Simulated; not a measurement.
# Si2La2Ru2, a composed functional: a self-consistent calculation at fixed positions

Program: an electronic-structure code (development build), plane waves with its own PAW datasets. The cell matches entry 1536459 of the Crystallography Open Database, at 1.021 times its volume per atom.

## Input

Lengths are in Å, energies in eV and positions fractional. Keys for the starting density, mixing and convergence are left out.

```yaml
crystal:
  lattice:
    - [4.24027799, 0.0, 0.0]
    - [0.0, 4.24027799, 0.0]
    - [0.0, 0.0, 7.1272115]
  atoms:
    - { symbol: Si, position: [0.25, 0.25, 0.175] }
    - { symbol: Si, position: [0.75, 0.75, 0.825] }
    - { symbol: La, position: [0.25, 0.25, 0.679] }
    - { symbol: La, position: [0.75, 0.75, 0.321] }
    - { symbol: Ru, position: [0.75, 0.25, 0.0], spin: 2.0 }
    - { symbol: Ru, position: [0.25, 0.75, 0.0], spin: 2.0 }
kpoints:
  mp_grid: { grid: [3, 3, 2], shift: [0, 0, 0] }
magnetization:
  spin_polarized: true
scf:
  occupations: { method: fermi_dirac, width: 0.0449 }
hamiltonian:
  pseudopotentials: { kind: paw }
  xc: { exchange: pbesol, correlation: pbesol, exx: { coeff: 0.246 } }
basis:
  ecutwfc: 420
```

## Result

The hybrid ran on the mesh above. Its free energy and density were then corrected to a 4×4×3 mesh, by adding the change that a PBEsol run showed between the two meshes.

- Free energy: -25305.7748 eV per cell, -4217.6291 eV per atom (its zero depends on the PAW datasets)
- Valence electrons: 62
- k-points at the start of the run: 6
- Spin: collinear
- Total spin moment of the cell: about 0.1 μB

Electrons near each atom are the smooth valence density's integral over a sphere (radii in Å: Si 1.40, La 1.40, Ru 1.40). The spheres may overlap, only waves up to 11 Å⁻¹ are summed, and the values aren't ionic charges. The spin moments are the program's own, from other spheres that don't overlap.

| Atom | Electrons | Spin moment, μB |
|---|---|---|
| Si 1 | 3.68 | 0.00 |
| Si 2 | 3.68 | 0.00 |
| La 3 | 8.22 | 0.01 |
| La 4 | 8.22 | 0.01 |
| Ru 5 | 15.40 | 0.01 |
| Ru 6 | 15.40 | 0.01 |

Long-wave Fourier components of the smooth valence density, as its integral over the cell times exp(-iG·r), in electrons:

| h k l | d, Å | Re | Im |
|---|---|---|---|
| 0 0 1 | 7.127 | 24.5 | 0.00 |
| 0 1 1 | 3.644 | 6.53 | 0.00 |
| 0 1 -1 | 3.644 | -6.53 | 0.00 |
| 1 0 1 | 3.644 | 6.53 | 0.00 |
| 1 0 -1 | 3.644 | -6.53 | 0.00 |
| 0 0 2 | 3.564 | 13.6 | 0.00 |
| 1 1 0 | 2.998 | 9.21 | 0.00 |
| 1 -1 0 | 2.998 | -9.21 | 0.00 |
| 1 1 1 | 2.764 | 20.1 | 0.00 |
| 1 1 -1 | 2.764 | 20.1 | 0.00 |
| 1 -1 1 | 2.764 | -20.1 | 0.00 |
| 1 -1 -1 | 2.764 | -20.1 | 0.00 |
| 0 1 2 | 2.728 | -6.28 | 0.00 |
| 0 1 -2 | 2.728 | 6.28 | 0.00 |

This state isn't known to be the ground state.
